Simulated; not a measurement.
# IrSrP2, PBE: a self-consistent calculation at fixed positions

Program: an electronic-structure code (development build), plane waves with its own PAW datasets. The cell is a known structure type with other elements put in, then strained and with its atoms displaced. It was generated, and needn't be a real material.

## Input

Lengths are in Å, energies in eV and positions fractional. Keys for the starting density, mixing and convergence are left out.

```yaml
crystal:
  lattice:
    - [-0.007377, 3.280818, 3.297209]
    - [3.241879, 0.021776, 3.268056]
    - [3.228461, 3.238247, 0.035194]
  atoms:
    - { symbol: Ir, position: [0.010802, 0.99805, 0.984685] }
    - { symbol: Sr, position: [0.492455, 0.481665, 0.52779] }
    - { symbol: P, position: [0.26573, 0.244793, 0.25359] }
    - { symbol: P, position: [0.758413, 0.754245, 0.735219] }
kpoints:
  mp_grid: { grid: [5, 5, 5], shift: [0.5, 0.0, 0.5] }
magnetization:
  spin_polarized: false
scf:
  occupations: { method: methfessel_paxton, width: 0.0838 }
  lower_state_search: "off"
hamiltonian:
  pseudopotentials: { kind: paw }
  xc: pbe
basis:
  ecutwfc: 420
```

## Result

- Free energy: -16990.8139 eV per cell, -4247.7035 eV per atom (its zero depends on the PAW datasets)
- Energy extrapolated to zero smearing: -16990.8140 eV per cell
- Valence electrons: 37
- k-points at the start of the run: 63
- Spin: not polarised

Electrons near each atom are the smooth valence density's integral over a sphere (radii in Å: Ir 1.40, Sr 1.40, P 1.39). The spheres may overlap, only waves up to 11 Å⁻¹ are summed, and the values aren't ionic charges.

| Atom | Electrons |
|---|---|
| Ir 1 | 15.73 |
| Sr 2 | 8.41 |
| P 3 | 4.44 |
| P 4 | 4.43 |

Long-wave Fourier components of the smooth valence density, as its integral over the cell times exp(-iG·r), in electrons:

| h k l | d, Å | Re | Im |
|---|---|---|---|
| 1 0 0 | 3.784 | 5.92 | -1.10 |
| 1 1 1 | 3.772 | 6.31 | 0.55 |
| 0 1 0 | 3.739 | 6.23 | -0.54 |
| 0 0 1 | 3.719 | 5.78 | 2.16 |
| 1 1 0 | 3.265 | 11.6 | 0.56 |
| 1 0 1 | 3.248 | 11.6 | -0.19 |
| 0 1 1 | 3.239 | 11.6 | 0.69 |
| 2 1 1 | 2.326 | 11.9 | -0.26 |
| 1 2 1 | 2.301 | 11.7 | 0.65 |
| 1 -1 0 | 2.301 | 11.7 | -0.90 |
| 1 0 -1 | 2.297 | 11.5 | -0.68 |
| 1 1 2 | 2.286 | 11.4 | 0.43 |
| 0 1 -1 | 2.280 | 11.3 | 0.20 |
| 2 1 0 | 1.977 | 3.27 | -1.13 |

This state isn't known to be the ground state.
